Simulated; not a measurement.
# S4BInCd, PBE: a self-consistent calculation at fixed positions

Program: an electronic-structure code (development build), plane waves with its own PAW datasets. The cell is a known structure type with other elements put in, at an estimated volume. It was generated, and needn't be a real material.

## Input

Lengths are in Å, energies in eV and positions fractional. Keys for the starting density, mixing and convergence are left out.

```yaml
crystal:
  lattice:
    - [3.766863, 0.0, 0.0]
    - [-1.883431, 3.2622, 0.0]
    - [0.0, 0.0, 12.243507]
  atoms:
    - { symbol: S, position: [0.0, 0.0, 0.342] }
    - { symbol: S, position: [0.3333, 0.6667, 0.102] }
    - { symbol: B, position: [0.3333, 0.6667, 0.286] }
    - { symbol: In, position: [0.3333, 0.6667, 0.804] }
    - { symbol: Cd, position: [0.0, 0.0, 0.537] }
    - { symbol: S, position: [0.6667, 0.3333, 0.923] }
    - { symbol: S, position: [0.3333, 0.6667, 0.611] }
kpoints:
  mp_grid: { grid: [6, 6, 2], shift: [0.0, 0.0, 0.5] }
magnetization:
  spin_polarized: false
scf:
  occupations: { method: fermi_dirac }
  lower_state_search: "off"
hamiltonian:
  pseudopotentials: { kind: paw }
  xc: pbe
basis:
  ecutwfc: 420
```

## Result

- Free energy: -17614.5474 eV per cell, -2516.3639 eV per atom (its zero depends on the PAW datasets)
- Energy extrapolated to zero smearing: -17614.4915 eV per cell
- Valence electrons: 60
- k-points at the start of the run: 21
- Spin: not polarised

Electrons near each atom are the smooth valence density's integral over a sphere (radii in Å: S 1.32, B 1.15, In 1.40, Cd 1.40). The spheres may overlap, only waves up to 11 Å⁻¹ are summed, and the values aren't ionic charges.

| Atom | Electrons |
|---|---|
| S 1 | 5.26 |
| S 2 | 4.95 |
| B 3 | 2.24 |
| In 4 | 11.51 |
| Cd 5 | 19.13 |
| S 6 | 5.14 |
| S 7 | 5.68 |

Long-wave Fourier components of the smooth valence density, as its integral over the cell times exp(-iG·r), in electrons:

| h k l | d, Å | Re | Im |
|---|---|---|---|
| 0 0 1 | 12.243 | -13.1 | 11.5 |
| 0 0 2 | 6.122 | 8.33 | -1.20 |
| 0 0 3 | 4.081 | -14.3 | 9.52 |
| 1 0 0 | 3.262 | 7.95 | -10.7 |
| 0 1 0 | 3.262 | 7.95 | 10.7 |
| 1 -1 0 | 3.262 | 7.95 | 10.7 |
| 1 0 1 | 3.152 | -13.1 | -2.80 |
| 1 0 -1 | 3.152 | -21.7 | 3.16 |
| 0 1 1 | 3.152 | -21.7 | -3.16 |
| 0 1 -1 | 3.152 | -13.1 | 2.80 |
| 1 -1 1 | 3.152 | -21.7 | -3.16 |
| 1 -1 -1 | 3.152 | -13.1 | 2.80 |
| 0 0 4 | 3.061 | 2.62 | -21.2 |
| 0 1 2 | 2.879 | 14.4 | -10.8 |

This state isn't known to be the ground state.
